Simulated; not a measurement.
# Cl2Zn5S4P, a composed functional: a self-consistent calculation at fixed positions

Program: an electronic-structure code (development build), plane waves with its own PAW datasets. The cell is a known structure type with other elements put in, then strained and with its atoms displaced. It was generated, and needn't be a real material.

## Input

Lengths are in Å, energies in eV and positions fractional. Keys for the starting density, mixing and convergence are left out.

```yaml
crystal:
  lattice:
    - [-7.049576, -0.088194, 0.10498]
    - [-0.088671, -0.084446, 5.903465]
    - [0.021985, 5.289821, 2.87655]
  atoms:
    - { symbol: Cl, position: [0.488331, 0.255317, 0.680656] }
    - { symbol: Cl, position: [0.506304, 0.913652, 0.364639] }
    - { symbol: Zn, position: [0.741752, 0.673874, 0.369501] }
    - { symbol: Zn, position: [0.19055, 0.077347, 0.608857] }
    - { symbol: Zn, position: [0.236266, 0.683417, 0.350438] }
    - { symbol: Zn, position: [0.775943, 0.076718, 0.590992] }
    - { symbol: S, position: [0.995581, 0.108983, 0.296281] }
    - { symbol: S, position: [0.016735, 0.406202, 0.74056] }
    - { symbol: Zn, position: [0.485612, 0.426723, 0.002783] }
    - { symbol: S, position: [0.75337, 0.647447, 0.010149] }
    - { symbol: S, position: [0.219342, 0.673203, 0.990646] }
    - { symbol: P, position: [0.984083, 0.437976, 0.02312] }
kpoints:
  mp_grid: { grid: [3, 4, 4], shift: [0.0, 0.5, 0.5] }
magnetization:
  spin_polarized: false
scf:
  occupations: { method: fermi_dirac }
  lower_state_search: "off"
hamiltonian:
  pseudopotentials: { kind: paw }
  xc: { exchange: r2scan, correlation: pbe }
basis:
  ecutwfc: 500
```

## Result

- Free energy: -23173.6796 eV per cell, -1931.1400 eV per atom (its zero depends on the PAW datasets)
- Energy extrapolated to zero smearing: -23173.5930 eV per cell
- Valence electrons: 103
- k-points at the start of the run: 24
- Spin: not polarised

Electrons near each atom are the smooth valence density's integral over a sphere (radii in Å: Cl 1.28, Zn 1.40, S 1.32, P 1.39). The spheres may overlap, only waves up to 11 Å⁻¹ are summed, and the values aren't ionic charges.

| Atom | Electrons |
|---|---|
| Cl 1 | 6.28 |
| Cl 2 | 6.36 |
| Zn 3 | 11.42 |
| Zn 4 | 11.27 |
| Zn 5 | 11.26 |
| Zn 6 | 11.20 |
| S 7 | 5.84 |
| S 8 | 5.80 |
| Zn 9 | 11.17 |
| S 10 | 5.71 |
| S 11 | 5.64 |
| P 12 | 6.42 |

Long-wave Fourier components of the smooth valence density, as its integral over the cell times exp(-iG·r), in electrons:

| h k l | d, Å | Re | Im |
|---|---|---|---|
| 1 0 0 | 7.046 | -1.56 | -0.47 |
| 0 0 1 | 5.329 | -14.7 | -3.39 |
| 0 1 0 | 5.224 | -3.69 | 2.61 |
| 0 1 1 | 5.102 | -3.34 | 6.51 |
| 1 0 -1 | 4.301 | -7.67 | -4.54 |
| 1 1 0 | 4.274 | 5.67 | 0.07 |
| 1 0 1 | 4.202 | -5.12 | -0.52 |
| 1 1 1 | 4.160 | -0.37 | 4.60 |
| 1 -1 0 | 4.122 | 5.99 | 0.94 |
| 1 -1 -1 | 4.106 | -1.01 | -7.91 |
| 2 0 0 | 3.523 | -13.7 | -4.96 |
| 0 1 -1 | 3.082 | -42.9 | -10.6 |
| 0 1 2 | 3.007 | -31.9 | -16.4 |
| 2 1 0 | 2.974 | -5.96 | -24.2 |

This state isn't known to be the ground state.
